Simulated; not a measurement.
# LaTi, PBE +U: a self-consistent calculation at fixed positions

Program: an electronic-structure code (development build), plane waves with its own PAW datasets. The cell is a known structure type with other elements put in, then strained and with its atoms displaced. It was generated, and needn't be a real material.

## Input

Lengths are in Å, energies in eV and positions fractional. Keys for the starting density, mixing and convergence are left out.

```yaml
crystal:
  lattice:
    - [-0.000637, 2.950537, 2.949988]
    - [2.950238, 0.001004, 2.948346]
    - [2.951641, 2.950299, -0.000399]
  atoms:
    - { symbol: La, position: [0.999779, 0.008268, 0.983732] }
    - { symbol: Ti, position: [0.492636, 0.524616, 0.504205], spin: 1.0 }
kpoints:
  mp_grid: { grid: [5, 5, 5], shift: [0.0, 0.0, 0.0] }
magnetization:
  spin_polarized: true
scf:
  occupations: { method: gaussian, width: 0.0144 }
hamiltonian:
  pseudopotentials: { kind: paw }
  xc: pbe
  hubbard:
    sites: [{ species: Ti, l: d, u_eff: 4.22 }]
    projectors: all-electron-ortho-atomic
basis:
  ecutwfc: 420
```

## Result

- Free energy: -8744.5566 eV per cell, -4372.2783 eV per atom (its zero depends on the PAW datasets)
- Energy extrapolated to zero smearing: -8744.5565 eV per cell
- Valence electrons: 23
- k-points at the start of the run: 63
- Spin: collinear
- Total spin moment of the cell: about 2.8 μB

Electrons near each atom are the smooth valence density's integral over a sphere (radii in Å: La 1.40, Ti 1.40). The spheres may overlap, only waves up to 11 Å⁻¹ are summed, and the values aren't ionic charges. The spin moments are the program's own, from other spheres that don't overlap.

| Atom | Electrons | Spin moment, μB |
|---|---|---|
| La 1 | 8.48 | 0.27 |
| Ti 2 | 10.90 | 1.82 |

Eigenvalues of the Hubbard occupation matrices (spin up; spin down):

- Ti 2 3d: 0.21 0.22 0.22 0.88 0.88; 0.03 0.03 0.09 0.09 0.09

Long-wave Fourier components of the smooth valence density, as its integral over the cell times exp(-iG·r), in electrons:

| h k l | d, Å | Re | Im |
|---|---|---|---|
| 1 0 0 | 3.408 | -3.08 | -0.36 |
| 0 0 1 | 3.407 | -3.11 | 0.71 |
| 1 1 1 | 3.407 | -3.03 | 1.32 |
| 0 1 0 | 3.405 | -3.01 | 0.97 |
| 0 1 1 | 2.951 | 10.9 | -1.10 |
| 1 0 1 | 2.950 | 11.0 | 0.54 |
| 1 1 0 | 2.949 | 11.0 | -0.97 |
| 1 0 -1 | 2.087 | 6.81 | 0.21 |
| 1 1 2 | 2.087 | 6.75 | -0.57 |
| 2 1 1 | 2.086 | 6.82 | -0.37 |
| 1 -1 0 | 2.086 | 6.73 | 1.12 |
| 1 2 1 | 2.086 | 6.61 | -1.47 |
| 0 1 -1 | 2.085 | 6.77 | -0.92 |
| 0 1 2 | 1.780 | -3.35 | 0.98 |

This state isn't known to be the ground state.
